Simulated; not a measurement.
# Ba4Si4N8, a composed functional: a self-consistent calculation at fixed positions

Program: an electronic-structure code (development build), plane waves with its own PAW datasets. The cell is strained, with displaced atoms. It was generated, and needn't be a real material.

## Input

Lengths are in Å, energies in eV and positions fractional. Keys for the starting density, mixing and convergence are left out.

```yaml
crystal:
  lattice:
    - [5.620288, 0.043182, -0.057904]
    - [2.766378, -5.591087, -0.18398]
    - [0.078365, -0.207017, -7.524651]
  atoms:
    - { symbol: Ba, position: [0.334778, 0.32075, 0.935178] }
    - { symbol: Ba, position: [0.160668, 0.6778, 0.44724] }
    - { symbol: Ba, position: [0.66143, 0.662828, 0.067885] }
    - { symbol: Ba, position: [0.824686, 0.338814, 0.56935] }
    - { symbol: Si, position: [0.045918, 0.901949, 0.855691] }
    - { symbol: Si, position: [0.466327, 0.080294, 0.358428] }
    - { symbol: Si, position: [0.922522, 0.106065, 0.129262] }
    - { symbol: Si, position: [0.538997, 0.910207, 0.64822] }
    - { symbol: "N", position: [0.395575, 0.194901, 0.58045] }
    - { symbol: "N", position: [0.097307, 0.795165, 0.076167] }
    - { symbol: "N", position: [0.598498, 0.817641, 0.422671] }
    - { symbol: "N", position: [0.893622, 0.188545, 0.902697] }
    - { symbol: "N", position: [0.341836, 0.799805, 0.753968] }
    - { symbol: "N", position: [0.15074, 0.205286, 0.239955] }
    - { symbol: "N", position: [0.645184, 0.201214, 0.259993] }
    - { symbol: "N", position: [0.856872, 0.796168, 0.750212] }
kpoints:
  mp_grid: { grid: [4, 3, 3], shift: [0.0, 0.0, 0.0] }
magnetization:
  spin_polarized: false
scf:
  occupations: { method: gaussian, width: 0.0655 }
  lower_state_search: "off"
hamiltonian:
  pseudopotentials: { kind: paw }
  xc: { exchange: r2scan, correlation: pbe }
basis:
  ecutwfc: 500
```

## Result

- Free energy: -29511.8856 eV per cell, -1844.4929 eV per atom (its zero depends on the PAW datasets)
- Energy extrapolated to zero smearing: -29511.8856 eV per cell
- Valence electrons: 96
- k-points at the start of the run: 19
- Spin: not polarised

Electrons near each atom are the smooth valence density's integral over a sphere (radii in Å: Ba 1.40, Si 1.40, N 1.02). The spheres may overlap, only waves up to 11 Å⁻¹ are summed, and the values aren't ionic charges.

| Atom | Electrons |
|---|---|
| Ba 1 | 7.43 |
| Ba 2 | 7.41 |
| Ba 3 | 7.41 |
| Ba 4 | 7.42 |
| Si 5 | 6.37 |
| Si 6 | 6.50 |
| Si 7 | 5.41 |
| Si 8 | 5.99 |
| N 9 | 5.23 |
| N 10 | 5.15 |
| N 11 | 5.37 |
| N 12 | 5.28 |
| N 13 | 5.24 |
| N 14 | 5.01 |
| N 15 | 5.26 |
| N 16 | 5.17 |

Long-wave Fourier components of the smooth valence density, as the integral over the cell of the density times exp(-iG·r), in electrons:

| h k l | d, Å | Re | Im |
|---|---|---|---|
| 0 0 1 | 7.515 | -0.09 | 1.54 |
| 0 1 0 | 5.606 | 7.33 | 0.03 |
| 1 0 0 | 5.056 | -0.34 | 0.37 |
| 1 1 0 | 4.991 | 0.02 | 0.99 |
| 0 1 1 | 4.617 | -4.56 | -0.07 |
| 0 1 -1 | 4.379 | 3.88 | -0.57 |
| 1 1 1 | 4.244 | 6.88 | 0.93 |
| 1 0 -1 | 4.206 | 6.35 | -1.47 |
| 1 0 1 | 4.184 | 7.34 | 0.72 |
| 1 1 -1 | 4.076 | 6.60 | -1.36 |
| 0 0 2 | 3.757 | 3.95 | -0.21 |
| 0 1 2 | 3.204 | -7.23 | 2.84 |
| 1 -1 0 | 3.135 | -0.99 | -1.12 |
| 1 2 0 | 3.088 | -0.72 | 1.39 |

This state isn't known to be the ground state.
